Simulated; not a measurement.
# Se4I4As4, PBE: a self-consistent calculation at fixed positions

Program: an electronic-structure code (development build), plane waves with its own PAW datasets. The cell is strained, with displaced atoms. It was generated, and needn't be a real material.

## Input

Lengths are in Å, energies in eV and positions fractional. Keys for the starting density, mixing and convergence are left out.

```yaml
crystal:
  lattice:
    - [8.797795, -0.126443, 0.07765]
    - [-0.059924, 4.124854, 0.107971]
    - [-0.570988, 0.260812, 9.776966]
  atoms:
    - { symbol: Se, position: [0.070615, 0.032671, 0.147334] }
    - { symbol: Se, position: [0.406696, 0.511519, 0.32231] }
    - { symbol: Se, position: [0.935293, 0.034769, 0.81242] }
    - { symbol: Se, position: [0.607153, 0.497298, 0.663894] }
    - { symbol: I, position: [0.312851, 0.501122, 0.9448] }
    - { symbol: I, position: [0.263209, 0.922572, 0.548826] }
    - { symbol: I, position: [0.708102, 0.518444, 0.094373] }
    - { symbol: I, position: [0.79132, 0.009396, 0.416609] }
    - { symbol: As, position: [0.378898, 0.060484, 0.139843] }
    - { symbol: As, position: [0.160539, 0.690089, 0.341793] }
    - { symbol: As, position: [0.670113, 0.878837, 0.83701] }
    - { symbol: As, position: [0.871731, 0.404076, 0.626526] }
kpoints:
  mp_grid: { grid: [2, 5, 2], shift: [0.5, 0.5, 0.0] }
magnetization:
  spin_polarized: false
scf:
  occupations: { method: fermi_dirac }
  lower_state_search: "off"
hamiltonian:
  pseudopotentials: { kind: paw }
  xc: pbe
basis:
  ecutwfc: 420
```

## Result

- Free energy: -71352.1461 eV per cell, -5946.0122 eV per atom (its zero depends on the PAW datasets)
- Energy extrapolated to zero smearing: -71352.1417 eV per cell
- Valence electrons: 192
- k-points at the start of the run: 10
- Spin: not polarised

Electrons near each atom are the smooth valence density's integral over a sphere (radii in Å: Se 1.40, I 1.40, As 1.40). The spheres may overlap, only waves up to 11 Å⁻¹ are summed, and the values aren't ionic charges.

| Atom | Electrons |
|---|---|
| Se 1 | 14.86 |
| Se 2 | 15.02 |
| Se 3 | 15.01 |
| Se 4 | 14.99 |
| I 5 | 15.12 |
| I 6 | 15.16 |
| I 7 | 15.02 |
| I 8 | 15.05 |
| As 9 | 13.74 |
| As 10 | 14.15 |
| As 11 | 13.83 |
| As 12 | 13.91 |

Long-wave Fourier components of the smooth valence density, as its integral over the cell times exp(-iG·r), in electrons:

| h k l | d, Å | Re | Im |
|---|---|---|---|
| 0 0 1 | 9.772 | -1.55 | -6.05 |
| 1 0 0 | 8.785 | -3.98 | 1.59 |
| 1 0 -1 | 6.696 | 27.9 | -5.86 |
| 1 0 1 | 6.381 | -41.0 | 1.09 |
| 0 0 2 | 4.886 | -7.74 | -6.93 |
| 2 0 0 | 4.393 | -30.7 | 12.9 |
| 1 0 -2 | 4.361 | -8.45 | -11.5 |
| 1 0 2 | 4.185 | 2.14 | -7.58 |
| 0 1 0 | 4.119 | 3.28 | 10.1 |
| 2 0 -1 | 4.081 | 7.76 | -7.94 |
| 2 0 1 | 3.936 | 9.36 | -3.00 |
| 0 1 1 | 3.869 | 5.23 | -8.76 |
| 1 -1 0 | 3.768 | 21.9 | 1.96 |
| 0 1 -1 | 3.727 | -1.87 | -3.76 |

This state isn't known to be the ground state.
